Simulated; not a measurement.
# Ca2Pt4, PBE: a self-consistent calculation at fixed positions

Program: an electronic-structure code (development build), plane waves with its own PAW datasets. The cell is a known structure type with other elements put in, then strained and with its atoms displaced. It was generated, and needn't be a real material.

## Input

Lengths are in Å, energies in eV and positions fractional. Keys for the starting density, mixing and convergence are left out.

```yaml
crystal:
  lattice:
    - [0.027498, 3.7509, 3.70379]
    - [3.710645, 0.032704, 3.698584]
    - [3.711766, 3.746815, 0.031583]
  atoms:
    - { symbol: Ca, position: [0.974041, 0.980264, 0.01757] }
    - { symbol: Ca, position: [0.253694, 0.268348, 0.253294] }
    - { symbol: Pt, position: [0.616225, 0.607444, 0.637755] }
    - { symbol: Pt, position: [0.110115, 0.618088, 0.64927] }
    - { symbol: Pt, position: [0.635268, 0.632385, 0.117925] }
    - { symbol: Pt, position: [0.625683, 0.134025, 0.595169] }
kpoints:
  mp_grid: { grid: [4, 4, 4], shift: [0.5, 0.5, 0.5] }
magnetization:
  spin_polarized: false
scf:
  occupations: { method: fermi_dirac }
  lower_state_search: "off"
hamiltonian:
  pseudopotentials: { kind: paw }
  xc: pbe
basis:
  ecutwfc: 420
```

## Result

- Free energy: -53730.1716 eV per cell, -8955.0286 eV per atom (its zero depends on the PAW datasets)
- Energy extrapolated to zero smearing: -53730.1047 eV per cell
- Valence electrons: 92
- k-points at the start of the run: 32
- Spin: not polarised

Electrons near each atom are the smooth valence density's integral over a sphere (radii in Å: Ca 1.40, Pt 1.40). The spheres may overlap, only waves up to 11 Å⁻¹ are summed, and the values aren't ionic charges.

| Atom | Electrons |
|---|---|
| Ca 1 | 8.69 |
| Ca 2 | 8.68 |
| Pt 3 | 17.30 |
| Pt 4 | 17.34 |
| Pt 5 | 17.36 |
| Pt 6 | 17.32 |

Long-wave Fourier components of the smooth valence density, as its integral over the cell times exp(-iG·r), in electrons:

| h k l | d, Å | Re | Im |
|---|---|---|---|
| 1 1 1 | 4.313 | -11.8 | -10.9 |
| 1 0 0 | 4.271 | -11.6 | 14.7 |
| 0 0 1 | 4.265 | -11.4 | 12.2 |
| 0 1 0 | 4.263 | -14.8 | 11.7 |
| 1 0 1 | 3.732 | 3.05 | 0.84 |
| 0 1 1 | 3.697 | -2.60 | 0.96 |
| 1 1 0 | 3.685 | -0.48 | 2.89 |
| 1 1 2 | 2.637 | 9.15 | 0.95 |
| 2 1 1 | 2.635 | 9.44 | -1.40 |
| 1 2 1 | 2.619 | 9.50 | -3.20 |
| 1 -1 0 | 2.617 | 9.78 | -1.01 |
| 0 1 -1 | 2.610 | 9.58 | 7.43 |
| 1 0 -1 | 2.601 | 9.62 | -0.46 |
| 2 1 2 | 2.259 | 12.3 | -16.6 |

This state isn't known to be the ground state.
